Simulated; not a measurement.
# Hf2B2Se2, PBE: a self-consistent calculation at fixed positions

Program: an electronic-structure code (development build), plane waves with its own PAW datasets. The cell is a known structure type with other elements put in, then strained and with its atoms displaced. It was generated, and needn't be a real material.

## Input

Lengths are in Å, energies in eV and positions fractional. Keys for the starting density, mixing and convergence are left out.

```yaml
crystal:
  lattice:
    - [3.334296, 0.008445, 0.007752]
    - [0.008445, 3.415737, 0.021447]
    - [0.017768, 0.049157, 7.806187]
  atoms:
    - { symbol: Hf, position: [0.971209, 0.496955, 0.264222] }
    - { symbol: Hf, position: [0.526554, 0.994059, 0.734926] }
    - { symbol: B, position: [0.987329, 0.010246, 0.992986] }
    - { symbol: B, position: [0.535353, 0.512644, 0.000739] }
    - { symbol: Se, position: [0.010182, 0.505379, 0.613708] }
    - { symbol: Se, position: [0.512751, 0.008649, 0.397087] }
kpoints:
  mp_grid: { grid: [5, 5, 3], shift: [0.5, 0.0, 0.5] }
magnetization:
  spin_polarized: false
scf:
  occupations: { method: methfessel_paxton, width: 0.0166 }
  lower_state_search: "off"
hamiltonian:
  pseudopotentials: { kind: paw }
  xc: pbe
basis:
  ecutwfc: 420
```

## Result

- Free energy: -42693.4218 eV per cell, -7115.5703 eV per atom (its zero depends on the PAW datasets)
- Energy extrapolated to zero smearing: -42693.4218 eV per cell
- Valence electrons: 90
- k-points at the start of the run: 38
- Spin: not polarised

Electrons near each atom are the smooth valence density's integral over a sphere (radii in Å: Hf 1.40, B 1.15, Se 1.40). The spheres may overlap, only waves up to 11 Å⁻¹ are summed, and the values aren't ionic charges.

| Atom | Electrons |
|---|---|
| Hf 1 | 24.24 |
| Hf 2 | 24.35 |
| B 3 | 2.39 |
| B 4 | 2.40 |
| Se 5 | 15.58 |
| Se 6 | 15.57 |

Long-wave Fourier components of the smooth valence density, as its integral over the cell times exp(-iG·r), in electrons:

| h k l | d, Å | Re | Im |
|---|---|---|---|
| 0 0 1 | 7.806 | -22.3 | 0.89 |
| 0 0 2 | 3.903 | -30.7 | -0.42 |
| 0 1 0 | 3.416 | -0.01 | 0.12 |
| 1 0 0 | 3.334 | -0.02 | 7.14 |
| 0 1 1 | 3.144 | -2.19 | 21.9 |
| 0 1 -1 | 3.115 | 1.06 | -21.3 |
| 1 0 1 | 3.071 | 1.83 | -21.0 |
| 1 0 -1 | 3.061 | -0.66 | 20.3 |
| 0 0 3 | 2.602 | 19.3 | -0.76 |
| 0 1 2 | 2.586 | 2.34 | 13.1 |
| 0 1 -2 | 2.554 | 0.31 | -13.7 |
| 1 0 2 | 2.541 | -2.63 | -18.0 |
| 1 0 -2 | 2.529 | 0.14 | 8.27 |
| 1 1 0 | 2.392 | -45.5 | 0.88 |

This state isn't known to be the ground state.
